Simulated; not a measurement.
# NS2Cl6Sb, PBE: a self-consistent calculation at fixed positions

Program: an electronic-structure code (development build), plane waves with its own PAW datasets. The cell matches entry 4344270 of the Crystallography Open Database, at 1.024 times its volume per atom.

## Input

Lengths are in Å, energies in eV and positions fractional. Keys for the starting density, mixing and convergence are left out.

```yaml
crystal:
  lattice:
    - [0.0, 0.0, 7.127377]
    - [4.687234, -4.020365, 3.563689]
    - [4.687234, 4.020365, -3.563689]
  atoms:
    - { symbol: "N", position: [0.0, 0.5, 0.5] }
    - { symbol: S, position: [0.1834, 0.3166, 0.6834] }
    - { symbol: S, position: [0.8166, 0.6834, 0.3166] }
    - { symbol: Cl, position: [0.2947, 0.7053, 0.2947] }
    - { symbol: Cl, position: [0.7053, 0.2947, 0.7053] }
    - { symbol: Sb, position: [0.0, 0.0, 0.0] }
    - { symbol: Cl, position: [0.2389, 0.1778, 0.1778] }
    - { symbol: Cl, position: [0.2389, 0.8222, 0.8222] }
    - { symbol: Cl, position: [0.7611, 0.1778, 0.1778] }
    - { symbol: Cl, position: [0.7611, 0.8222, 0.8222] }
kpoints:
  mp_grid: { grid: [4, 3, 3], shift: [0.0, 0.0, 0.0] }
magnetization:
  spin_polarized: false
scf:
  occupations: { method: fermi_dirac, width: 0.0149 }
  lower_state_search: "off"
hamiltonian:
  pseudopotentials: { kind: paw }
  xc: pbe
basis:
  ecutwfc: 420
```

## Result

- Free energy: -15152.7399 eV per cell, -1515.2740 eV per atom (its zero depends on the PAW datasets)
- Energy extrapolated to zero smearing: -15152.7399 eV per cell
- Valence electrons: 74
- k-points at the start of the run: 14
- Spin: not polarised

Electrons near each atom are the smooth valence density's integral over a sphere (radii in Å: N 1.02, S 1.32, Cl 1.28, Sb 1.40). The spheres may overlap, only waves up to 11 Å⁻¹ are summed, and the values aren't ionic charges.

| Atom | Electrons |
|---|---|
| N 1 | 5.49 |
| S 2 | 5.90 |
| S 3 | 5.90 |
| Cl 4 | 6.21 |
| Cl 5 | 6.21 |
| Sb 6 | 13.26 |
| Cl 7 | 6.21 |
| Cl 8 | 6.21 |
| Cl 9 | 6.21 |
| Cl 10 | 6.21 |

Long-wave Fourier components of the smooth valence density, as its integral over the cell times exp(-iG·r), in electrons:

| h k l | d, Å | Re | Im |
|---|---|---|---|
| 0 0 1 | 6.103 | 11.5 | 0.00 |
| 0 1 0 | 6.103 | 11.5 | 0.00 |
| 1 0 -1 | 5.674 | 11.1 | 0.00 |
| 1 1 0 | 5.674 | 11.1 | 0.00 |
| 1 0 0 | 5.334 | 18.4 | 0.00 |
| 1 1 -1 | 5.334 | 18.4 | 0.00 |
| 0 1 1 | 4.687 | 21.1 | 0.00 |
| 0 1 -1 | 4.020 | 20.4 | 0.00 |
| 2 1 -1 | 3.564 | 11.1 | 0.00 |
| 1 0 -2 | 3.521 | 12.8 | 0.00 |
| 1 1 1 | 3.521 | 12.8 | 0.00 |
| 1 -1 -1 | 3.521 | 12.8 | 0.00 |
| 1 2 0 | 3.521 | 12.8 | 0.00 |
| 1 0 1 | 3.280 | 3.24 | 0.00 |

This state isn't known to be the ground state.
